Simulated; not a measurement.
# Cr3GaF6, PBE: a self-consistent calculation at fixed positions

Program: an electronic-structure code (development build), plane waves with its own PAW datasets. The cell is a known structure type with other elements put in, then strained and with its atoms displaced. It was generated, and needn't be a real material.

## Input

Lengths are in Å, energies in eV and positions fractional. Keys for the starting density, mixing and convergence are left out.

```yaml
crystal:
  lattice:
    - [-0.04401, 3.696391, 3.82543]
    - [3.61306, 0.014551, 3.766869]
    - [3.588265, 3.613034, 0.039346]
  atoms:
    - { symbol: Cr, position: [0.247889, 0.248034, 0.247346] }
    - { symbol: Cr, position: [0.75008, 0.751069, 0.747955] }
    - { symbol: Cr, position: [0.012621, 0.002636, 0.987038] }
    - { symbol: Ga, position: [0.497662, 0.482564, 0.502033] }
    - { symbol: F, position: [0.724066, 0.278191, 0.27636] }
    - { symbol: F, position: [0.292861, 0.709249, 0.287957] }
    - { symbol: F, position: [0.308106, 0.703202, 0.705805] }
    - { symbol: F, position: [0.71363, 0.288111, 0.72576] }
    - { symbol: F, position: [0.299103, 0.270795, 0.712672] }
    - { symbol: F, position: [0.713748, 0.707719, 0.29688] }
kpoints:
  mp_grid: { grid: [4, 4, 4], shift: [0.5, 0.0, 0.5] }
magnetization:
  spin_polarized: false
scf:
  occupations: { method: fermi_dirac }
  lower_state_search: "off"
hamiltonian:
  pseudopotentials: { kind: paw }
  xc: pbe
basis:
  ecutwfc: 420
```

## Result

- Free energy: -18743.8123 eV per cell, -1874.3812 eV per atom (its zero depends on the PAW datasets)
- Energy extrapolated to zero smearing: -18743.4701 eV per cell
- Valence electrons: 97
- k-points at the start of the run: 32
- Spin: not polarised

Electrons near each atom are the smooth valence density's integral over a sphere (radii in Å: Cr 1.40, Ga 1.40, F 0.96). The spheres may overlap, only waves up to 11 Å⁻¹ are summed, and the values aren't ionic charges.

| Atom | Electrons |
|---|---|
| Cr 1 | 12.86 |
| Cr 2 | 12.86 |
| Cr 3 | 13.45 |
| Ga 4 | 20.79 |
| F 5 | 6.99 |
| F 6 | 7.02 |
| F 7 | 7.02 |
| F 8 | 6.96 |
| F 9 | 7.00 |
| F 10 | 6.89 |

Long-wave Fourier components of the smooth valence density, as its integral over the cell times exp(-iG·r), in electrons:

| h k l | d, Å | Re | Im |
|---|---|---|---|
| 1 0 0 | 4.321 | -8.61 | -0.54 |
| 1 1 1 | 4.251 | -6.87 | -1.19 |
| 0 1 0 | 4.233 | -7.30 | -1.65 |
| 0 0 1 | 4.192 | -7.57 | 1.11 |
| 1 1 0 | 3.775 | 12.4 | -0.95 |
| 1 0 1 | 3.646 | 12.3 | -1.08 |
| 0 1 1 | 3.622 | 12.3 | 0.10 |
| 2 1 1 | 2.658 | 26.3 | 0.98 |
| 1 0 -1 | 2.620 | 26.7 | 0.42 |
| 1 2 1 | 2.607 | 25.5 | 0.30 |
| 1 -1 0 | 2.594 | 26.3 | -0.67 |
| 0 1 -1 | 2.589 | 25.8 | -1.33 |
| 1 1 2 | 2.546 | 25.1 | 1.97 |
| 2 1 0 | 2.284 | 0.71 | -2.06 |

This state isn't known to be the ground state.
